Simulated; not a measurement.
# F5PtMn, r2SCAN with spin-orbit coupling: a self-consistent calculation at fixed positions

Program: an electronic-structure code (development build), plane waves with its own PAW datasets. The cell is a crystal's, with a point defect. It was generated, and needn't be a real material.

## Input

Lengths are in Å, energies in eV and positions fractional. Keys for the starting density, mixing and convergence are left out.

```yaml
crystal:
  lattice:
    - [5.058705, 0.016501, 0.229968]
    - [-2.515062, 4.409706, -0.21264]
    - [0.204778, -3.050384, 4.76417]
  atoms:
    - { symbol: F, position: [0.23868, 0.885945, 0.718084] }
    - { symbol: F, position: [0.605079, 0.458815, 0.726298] }
    - { symbol: F, position: [0.768535, 0.121296, 0.23567] }
    - { symbol: F, position: [0.142342, 0.858093, 0.261119] }
    - { symbol: F, position: [0.372155, 0.494943, 0.242311] }
    - { symbol: Pt, position: [0.974212, 0.980602, 0.964823] }
    - { symbol: Mn, position: [0.424127, 0.008992, 0.516061], spin: 4.5, spin_axis: [0.46667, -0.08627, -0.88021] }
kpoints:
  mp_grid: { grid: [4, 5, 4], shift: [0.5, 0.0, 0.0] }
magnetization:
  noncollinear: true
  spin_orbit: true
scf:
  occupations: { method: cold, width: 0.186 }
hamiltonian:
  pseudopotentials: { kind: paw_fr }
  xc: r2scan
total_charge: 2
basis:
  ecutwfc: 500
```

## Result

- Free energy: -20468.4327 eV per cell, -2924.0618 eV per atom (its zero depends on the PAW datasets)
- Energy extrapolated to zero smearing: -20468.4371 eV per cell
- Valence electrons: 66
- k-points at the start of the run: 80
- Spin: spinor wavefunctions
- Total spin moment of the cell: about (0.9, -0.1, -1.9) μB

Electrons near each atom are the smooth valence density's integral over a sphere (radii in Å: F 0.96, Pt 1.40, Mn 1.40). The spheres may overlap, only waves up to 11 Å⁻¹ are summed, and the values aren't ionic charges. The spin moments are the program's own, under a smooth weight round each atom that overlaps its neighbours', so an atom can show some of a neighbour's spin and they needn't add up to the total.

| Atom | Electrons | Spin moment (x, y, z), μB |
|---|---|---|
| F 1 | 6.88 | 0.18, -0.03, -0.35 |
| F 2 | 6.80 | 0.19, -0.03, -0.35 |
| F 3 | 6.71 | -0.07, 0.02, 0.07 |
| F 4 | 6.69 | 0.16, -0.03, -0.29 |
| F 5 | 6.59 | 0.01, 0.00, -0.01 |
| Pt 6 | 16.81 | -0.32, 0.07, 0.57 |
| Mn 7 | 16.60 | 1.27, -0.23, -2.40 |

Long-wave Fourier components of the smooth valence density, as its integral over the cell times exp(-iG·r), in electrons:

| h k l | d, Å | Re | Im |
|---|---|---|---|
| 0 0 1 | 4.681 | -0.24 | -2.42 |
| 0 1 -1 | 4.266 | 3.37 | 0.37 |
| 1 0 0 | 4.266 | -1.44 | -8.81 |
| 1 -1 0 | 4.051 | 2.55 | -11.8 |
| 1 -1 1 | 3.885 | 35.1 | 11.4 |
| 0 1 0 | 3.664 | 23.8 | 3.51 |
| 1 0 -1 | 3.635 | 22.2 | 11.0 |
| 1 0 1 | 2.823 | 17.7 | 4.55 |
| 0 1 -2 | 2.810 | 18.7 | -4.15 |
| 1 -1 -1 | 2.609 | 6.18 | 5.54 |
| 1 1 -1 | 2.553 | 3.68 | 10.6 |
| 1 -2 1 | 2.531 | 9.63 | 11.4 |
| 2 -1 0 | 2.521 | 1.02 | 7.59 |
| 1 -1 2 | 2.478 | -1.39 | 6.24 |

This state isn't known to be the ground state.
